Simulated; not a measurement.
# SLu, HSE06 with spin-orbit coupling: a self-consistent calculation at fixed positions

Program: an electronic-structure code (development build), plane waves with its own PAW datasets. The cell is strained, with displaced atoms. It was generated, and needn't be a real material.

## Input

Lengths are in Å, energies in eV and positions fractional. Keys for the starting density, mixing and convergence are left out.

```yaml
crystal:
  lattice:
    - [-0.002647, 2.677311, 2.684051]
    - [2.678488, -0.002015, 2.683419]
    - [2.678231, 2.676423, -0.001759]
  atoms:
    - { symbol: S, position: [0.485282, 0.544097, 0.445075] }
    - { symbol: Lu, position: [0.034703, 0.927003, 0.073386] }
kpoints:
  mp_grid: { grid: [4, 4, 4], shift: [0, 0, 0] }
magnetization:
  noncollinear: true
  spin_orbit: true
scf:
  occupations: { method: fermi_dirac, width: 0.0112 }
hamiltonian:
  pseudopotentials: { kind: paw_fr }
  xc: hse06
basis:
  ecutwfc: 420
```

## Result

The hybrid ran on the mesh above. Its free energy and density were then corrected to a 6×6×6 mesh, by adding the change that a PBE run showed between the two meshes.

- Free energy: -15638.6693 eV per cell, -7819.3346 eV per atom (its zero depends on the PAW datasets)
- Valence electrons: 31
- k-points at the start of the run: 36
- Spin: spinor wavefunctions, with every site's spin moment under 0.01 μB

Electrons near each atom are the smooth valence density's integral over a sphere (radii in Å: S 1.32, Lu 1.40). The spheres may overlap, only waves up to 11 Å⁻¹ are summed, and the values aren't ionic charges.

| Atom | Electrons |
|---|---|
| S 1 | 5.76 |
| Lu 2 | 23.24 |

Long-wave Fourier components of the smooth valence density, as the integral over the cell of the density times exp(-iG·r), in electrons:

| h k l | d, Å | Re | Im |
|---|---|---|---|
| 1 0 0 | 3.097 | 14.3 | -4.08 |
| 0 1 0 | 3.096 | 13.0 | 8.59 |
| 0 0 1 | 3.096 | 13.1 | -8.83 |
| 1 1 1 | 3.093 | 14.3 | -4.31 |
| 1 1 0 | 2.685 | 17.7 | 3.45 |
| 0 1 1 | 2.680 | 18.2 | 0.10 |
| 1 0 1 | 2.678 | 14.3 | -9.14 |
| 1 0 -1 | 1.897 | 12.2 | 2.69 |
| 0 1 -1 | 1.896 | 7.68 | 9.02 |
| 1 2 1 | 1.896 | 12.2 | 2.72 |
| 2 1 1 | 1.895 | 11.2 | -4.83 |
| 1 -1 0 | 1.895 | 9.78 | -7.15 |
| 1 1 2 | 1.893 | 9.69 | -7.10 |
| 1 1 -1 | 1.619 | 7.34 | 6.35 |

This state isn't known to be the ground state.
